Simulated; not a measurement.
# Ta2F6Bi2Na2O4, PBE: a self-consistent calculation at fixed positions

Program: an electronic-structure code (development build), plane waves with its own PAW datasets. The cell is a stack of two films. It was generated, and needn't be a real material.

## Input

Lengths are in Å, energies in eV and positions fractional. Keys for the starting density, mixing and convergence are left out.

```yaml
crystal:
  lattice:
    - [5.840068, 0.004034, 0.024835]
    - [-0.68377, -5.90257, -0.028333]
    - [0.034859, 0.035521, 8.208704]
  atoms:
    - { symbol: Ta, position: [0.064604, 0.923426, 0.331824] }
    - { symbol: Ta, position: [0.552133, 0.417213, 0.327096] }
    - { symbol: F, position: [0.192608, 0.879264, 0.0857] }
    - { symbol: F, position: [0.295839, 0.625205, 0.379585] }
    - { symbol: F, position: [0.749891, 0.704101, 0.298486] }
    - { symbol: F, position: [0.485069, 0.400718, 0.096955] }
    - { symbol: F, position: [0.864793, 0.228806, 0.280464] }
    - { symbol: F, position: [0.399056, 0.136783, 0.390204] }
    - { symbol: Bi, position: [0.524594, 0.872706, 0.607056] }
    - { symbol: Bi, position: [0.523508, 0.36989, 0.822747] }
    - { symbol: Na, position: [0.033658, 0.389026, 0.60727] }
    - { symbol: Na, position: [0.043919, 0.858186, 0.837061] }
    - { symbol: O, position: [0.321351, 0.636697, 0.798425] }
    - { symbol: O, position: [0.761762, 0.099575, 0.793191] }
    - { symbol: O, position: [0.739673, 0.575573, 0.659464] }
    - { symbol: O, position: [0.32614, 0.186841, 0.641371] }
kpoints:
  mp_grid: { grid: [3, 3, 3], shift: [0.5, 0.5, 0.0] }
magnetization:
  spin_polarized: false
scf:
  occupations: { method: fermi_dirac }
  lower_state_search: "off"
hamiltonian:
  pseudopotentials: { kind: paw }
  xc: pbe
basis:
  ecutwfc: 420
```

## Result

- Free energy: -54746.8112 eV per cell, -3421.6757 eV per atom (its zero depends on the PAW datasets)
- Energy extrapolated to zero smearing: -54746.5929 eV per cell
- Valence electrons: 140
- k-points at the start of the run: 14
- Spin: not polarised

Electrons near each atom are the smooth valence density's integral over a sphere (radii in Å: Ta 1.40, F 0.96, Bi 1.40, Na 1.40, O 0.95). The spheres may overlap, only waves up to 11 Å⁻¹ are summed, and the values aren't ionic charges.

| Atom | Electrons |
|---|---|
| Ta 1 | 10.83 |
| Ta 2 | 11.53 |
| F 3 | 6.64 |
| F 4 | 6.70 |
| F 5 | 6.76 |
| F 6 | 6.75 |
| F 7 | 6.65 |
| F 8 | 6.81 |
| Bi 9 | 12.70 |
| Bi 10 | 13.02 |
| Na 11 | 8.43 |
| Na 12 | 8.38 |
| O 13 | 5.62 |
| O 14 | 5.53 |
| O 15 | 5.62 |
| O 16 | 5.65 |

Long-wave Fourier components of the smooth valence density, as its integral over the cell times exp(-iG·r), in electrons:

| h k l | d, Å | Re | Im |
|---|---|---|---|
| 0 0 1 | 8.208 | -23.3 | 4.21 |
| 0 1 0 | 5.902 | -4.49 | -0.85 |
| 1 0 0 | 5.801 | -20.6 | -5.35 |
| 0 1 -1 | 4.812 | -1.61 | 1.20 |
| 0 1 1 | 4.772 | -0.21 | -1.40 |
| 1 0 1 | 4.754 | 2.93 | -7.69 |
| 1 0 -1 | 4.721 | 4.84 | 5.44 |
| 1 -1 0 | 4.399 | 12.2 | -20.4 |
| 0 0 2 | 4.104 | -31.1 | 14.2 |
| 1 1 0 | 3.917 | 25.7 | 4.68 |
| 1 -1 1 | 3.897 | -4.83 | -20.3 |
| 1 -1 -1 | 3.858 | 16.1 | -2.15 |
| 1 1 -1 | 3.536 | 29.6 | 26.0 |
| 1 1 1 | 3.534 | 21.9 | 0.53 |

This state isn't known to be the ground state.
